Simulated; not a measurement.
# Cu4Sn2Se6, r2SCAN: a self-consistent calculation at fixed positions

Program: an electronic-structure code (development build), plane waves with its own PAW datasets. The cell is a known structure type with other elements put in, at an estimated volume. It was generated, and needn't be a real material.

## Input

Lengths are in Å, energies in eV and positions fractional. Keys for the starting density, mixing and convergence are left out.

```yaml
crystal:
  lattice:
    - [6.980916, 0.0, 0.0]
    - [3.490458, -6.115713, 0.0]
    - [2.216533, 0.0, -6.619904]
  atoms:
    - { symbol: Cu, position: [0.91333, 0.17314, 0.50006] }
    - { symbol: Cu, position: [0.08647, 0.82686, 6.0e-05] }
    - { symbol: Cu, position: [0.26812, 0.49354, 0.49537] }
    - { symbol: Cu, position: [0.76166, 0.50646, 0.99537] }
    - { symbol: Sn, position: [0.61403, 0.82826, 0.47698] }
    - { symbol: Sn, position: [0.44229, 0.17174, 0.97698] }
    - { symbol: Se, position: [0.3054, 0.1622, 0.35999] }
    - { symbol: Se, position: [0.4676, 0.8378, 0.85999] }
    - { symbol: Se, position: [0.63438, 0.50884, 0.36828] }
    - { symbol: Se, position: [0.14322, 0.49116, 0.86828] }
    - { symbol: Se, position: [0.9764, 0.8315, 0.37532] }
    - { symbol: Se, position: [0.8079, 0.1685, 0.87532] }
kpoints:
  mp_grid: { grid: [3, 3, 3], shift: [0.0, 0.0, 0.0] }
magnetization:
  spin_polarized: false
scf:
  occupations: { method: fermi_dirac, width: 0.0233 }
  lower_state_search: "off"
hamiltonian:
  pseudopotentials: { kind: paw }
  xc: r2scan
basis:
  ecutwfc: 500
```

## Result

- Free energy: -71474.1060 eV per cell, -5956.1755 eV per atom (its zero depends on the PAW datasets)
- Energy extrapolated to zero smearing: -71474.1054 eV per cell
- Valence electrons: 200
- k-points at the start of the run: 10
- Spin: not polarised

Electrons near each atom are the smooth valence density's integral over a sphere (radii in Å: Cu 1.40, Sn 1.40, Se 1.40). The spheres may overlap, only waves up to 11 Å⁻¹ are summed, and the values aren't ionic charges.

| Atom | Electrons |
|---|---|
| Cu 1 | 18.43 |
| Cu 2 | 18.43 |
| Cu 3 | 18.44 |
| Cu 4 | 18.44 |
| Sn 5 | 12.44 |
| Sn 6 | 12.44 |
| Se 7 | 15.17 |
| Se 8 | 15.17 |
| Se 9 | 15.19 |
| Se 10 | 15.19 |
| Se 11 | 15.19 |
| Se 12 | 15.19 |

Long-wave Fourier components of the smooth valence density, as its integral over the cell times exp(-iG·r), in electrons:

| h k l | d, Å | Re | Im |
|---|---|---|---|
| 0 1 0 | 6.116 | -7.36 | 0.00 |
| 1 0 0 | 5.822 | 9.47 | 2.32 |
| 1 1 0 | 5.822 | 9.47 | 2.32 |
| 1 0 1 | 5.141 | 2.17 | 5.04 |
| 1 1 1 | 5.141 | -2.17 | -5.04 |
| 0 1 1 | 4.492 | 2.69 | 9.55 |
| 0 1 -1 | 4.492 | -2.69 | 9.55 |
| 1 0 -1 | 3.869 | 0.92 | 5.58 |
| 1 1 -1 | 3.869 | -0.92 | -5.58 |
| 1 2 0 | 3.471 | 1.30 | 0.06 |
| 1 -1 0 | 3.471 | 1.30 | 0.06 |
| 0 0 2 | 3.310 | 71.3 | 75.6 |
| 2 1 0 | 3.310 | 88.9 | 56.7 |
| 1 2 1 | 3.309 | 71.6 | 75.0 |

This state isn't known to be the ground state.
